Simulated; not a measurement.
# Cl4Ba4Hg4, PBE: a self-consistent calculation at fixed positions

Program: an electronic-structure code (development build), plane waves with its own PAW datasets. The cell is disordered. It was generated, and needn't be a real material.

## Input

Lengths are in Å, energies in eV and positions fractional. Keys for the starting density, mixing and convergence are left out.

```yaml
crystal:
  lattice:
    - [6.43959, -0.605147, 0.665058]
    - [0.104083, 6.820902, -0.261301]
    - [-1.060723, 1.182495, 8.065252]
  atoms:
    - { symbol: Cl, position: [0.987458, 0.661239, 0.434107] }
    - { symbol: Cl, position: [0.629298, 0.723068, 0.384691] }
    - { symbol: Cl, position: [0.259549, 0.155981, 0.906187] }
    - { symbol: Cl, position: [0.305881, 0.520319, 0.385348] }
    - { symbol: Ba, position: [0.866622, 0.919403, 0.7061] }
    - { symbol: Ba, position: [0.305484, 0.035846, 0.403535] }
    - { symbol: Ba, position: [0.604835, 0.400695, 0.697378] }
    - { symbol: Ba, position: [0.051604, 0.546411, 0.052225] }
    - { symbol: Hg, position: [0.362014, 0.791275, 0.774537] }
    - { symbol: Hg, position: [0.600687, 0.407073, 0.219284] }
    - { symbol: Hg, position: [0.10085, 0.368526, 0.641677] }
    - { symbol: Hg, position: [0.736381, 0.03341, 0.180172] }
kpoints:
  mp_grid: { grid: [3, 3, 3], shift: [0.0, 0.0, 0.0] }
magnetization:
  spin_polarized: false
scf:
  occupations: { method: fermi_dirac }
  lower_state_search: "off"
hamiltonian:
  pseudopotentials: { kind: paw }
  xc: pbe
basis:
  ecutwfc: 420
```

## Result

- Free energy: -83375.5092 eV per cell, -6947.9591 eV per atom (its zero depends on the PAW datasets)
- Energy extrapolated to zero smearing: -83375.4060 eV per cell
- Valence electrons: 148
- k-points at the start of the run: 14
- Spin: not polarised

Electrons near each atom are the smooth valence density's integral over a sphere (radii in Å: Cl 1.28, Ba 1.40, Hg 1.40). The spheres may overlap, only waves up to 11 Å⁻¹ are summed, and the values aren't ionic charges.

| Atom | Electrons |
|---|---|
| Cl 1 | 6.39 |
| Cl 2 | 6.40 |
| Cl 3 | 6.21 |
| Cl 4 | 6.40 |
| Ba 5 | 7.40 |
| Ba 6 | 7.37 |
| Ba 7 | 7.39 |
| Ba 8 | 7.35 |
| Hg 9 | 18.61 |
| Hg 10 | 18.66 |
| Hg 11 | 18.71 |
| Hg 12 | 18.57 |

Long-wave Fourier components of the smooth valence density, as its integral over the cell times exp(-iG·r), in electrons:

| h k l | d, Å | Re | Im |
|---|---|---|---|
| 0 0 1 | 8.171 | -11.5 | -1.16 |
| 0 1 0 | 6.769 | -11.3 | -2.89 |
| 1 0 0 | 6.477 | -10.1 | -1.83 |
| 0 1 1 | 5.493 | 1.20 | -2.16 |
| 1 0 -1 | 5.158 | -41.9 | -4.72 |
| 1 0 1 | 4.997 | 28.7 | 23.9 |
| 0 1 -1 | 4.971 | 21.1 | -2.71 |
| 1 -1 0 | 4.873 | -7.61 | 14.2 |
| 1 1 0 | 4.507 | 2.28 | 4.80 |
| 1 -1 -1 | 4.377 | 7.48 | 4.65 |
| 0 0 2 | 4.086 | -38.0 | -14.5 |
| 1 1 1 | 4.024 | 35.0 | -6.05 |
| 1 -1 1 | 4.017 | -20.6 | -11.7 |
| 1 1 -1 | 3.874 | -13.9 | 16.6 |

This state isn't known to be the ground state.
